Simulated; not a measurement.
# Br2F7ORb2, PBE: a self-consistent calculation at fixed positions

Program: an electronic-structure code (development build), plane waves with its own PAW datasets. The cell is a crystal's, with a point defect. It was generated, and needn't be a real material.

## Input

Lengths are in Å, energies in eV and positions fractional. Keys for the starting density, mixing and convergence are left out.

```yaml
crystal:
  lattice:
    - [-0.044177, 6.184958, 0.0285]
    - [6.164911, -0.044177, 0.007845]
    - [3.053271, 3.044612, -5.566237]
  atoms:
    - { symbol: Br, position: [0.506484, 0.001534, 0.000493] }
    - { symbol: Br, position: [0.000298, 0.516265, 0.996955] }
    - { symbol: F, position: [0.76238, 0.264329, 0.768526] }
    - { symbol: F, position: [0.26897, 0.45789, 0.764926] }
    - { symbol: F, position: [0.469416, 0.965217, 0.764512] }
    - { symbol: F, position: [0.967888, 0.770457, 0.762422] }
    - { symbol: F, position: [0.731833, 0.528203, 0.236866] }
    - { symbol: F, position: [0.231914, 0.733678, 0.23899] }
    - { symbol: F, position: [0.038038, 0.240301, 0.229688] }
    - { symbol: O, position: [0.53457, 0.035428, 0.230968] }
    - { symbol: Rb, position: [0.99792, 0.994553, 0.005707] }
    - { symbol: Rb, position: [0.507217, 0.495297, 0.001063] }
kpoints:
  mp_grid: { grid: [4, 4, 3], shift: [0.0, 0.5, 0.5] }
magnetization:
  spin_polarized: false
scf:
  occupations: { method: methfessel_paxton, width: 0.0103 }
hamiltonian:
  pseudopotentials: { kind: paw }
  xc: pbe
total_charge: -1
basis:
  ecutwfc: 420
```

## Result

- Free energy: -18315.4852 eV per cell, -1526.2904 eV per atom (its zero depends on the PAW datasets)
- Energy extrapolated to zero smearing: -18315.4852 eV per cell
- Valence electrons: 88
- k-points at the start of the run: 24
- Spin: not polarised

Electrons near each atom are the smooth valence density's integral over a sphere (radii in Å: Br 1.40, F 0.96, O 0.95, Rb 1.40). The spheres may overlap, only waves up to 11 Å⁻¹ are summed, and the values aren't ionic charges.

| Atom | Electrons |
|---|---|
| Br 1 | 7.45 |
| Br 2 | 7.07 |
| F 3 | 6.77 |
| F 4 | 6.68 |
| F 5 | 6.76 |
| F 6 | 6.73 |
| F 7 | 6.72 |
| F 8 | 6.73 |
| F 9 | 6.70 |
| O 10 | 5.66 |
| Rb 11 | 7.61 |
| Rb 12 | 7.61 |

Long-wave Fourier components of the smooth valence density, as its integral over the cell times exp(-iG·r), in electrons:

| h k l | d, Å | Re | Im |
|---|---|---|---|
| 0 0 1 | 5.584 | 28.9 | 0.67 |
| 1 0 0 | 5.432 | 0.30 | 0.26 |
| 0 1 0 | 5.403 | -0.61 | 0.05 |
| 0 1 1 | 5.391 | 0.47 | 0.96 |
| 1 0 1 | 5.389 | -0.45 | -0.46 |
| 1 -1 0 | 4.397 | -12.9 | -0.93 |
| 1 1 1 | 4.335 | -14.2 | -0.49 |
| 1 -1 -1 | 3.463 | 2.09 | 0.10 |
| 1 -1 1 | 3.447 | 1.88 | -0.89 |
| 1 1 0 | 3.438 | 2.33 | 0.68 |
| 1 1 2 | 3.410 | 1.41 | 0.61 |
| 1 0 -1 | 3.203 | 0.42 | 1.78 |
| 0 1 -1 | 3.191 | -0.12 | -1.62 |
| 0 1 2 | 3.183 | 0.65 | -0.17 |

This state isn't known to be the ground state.
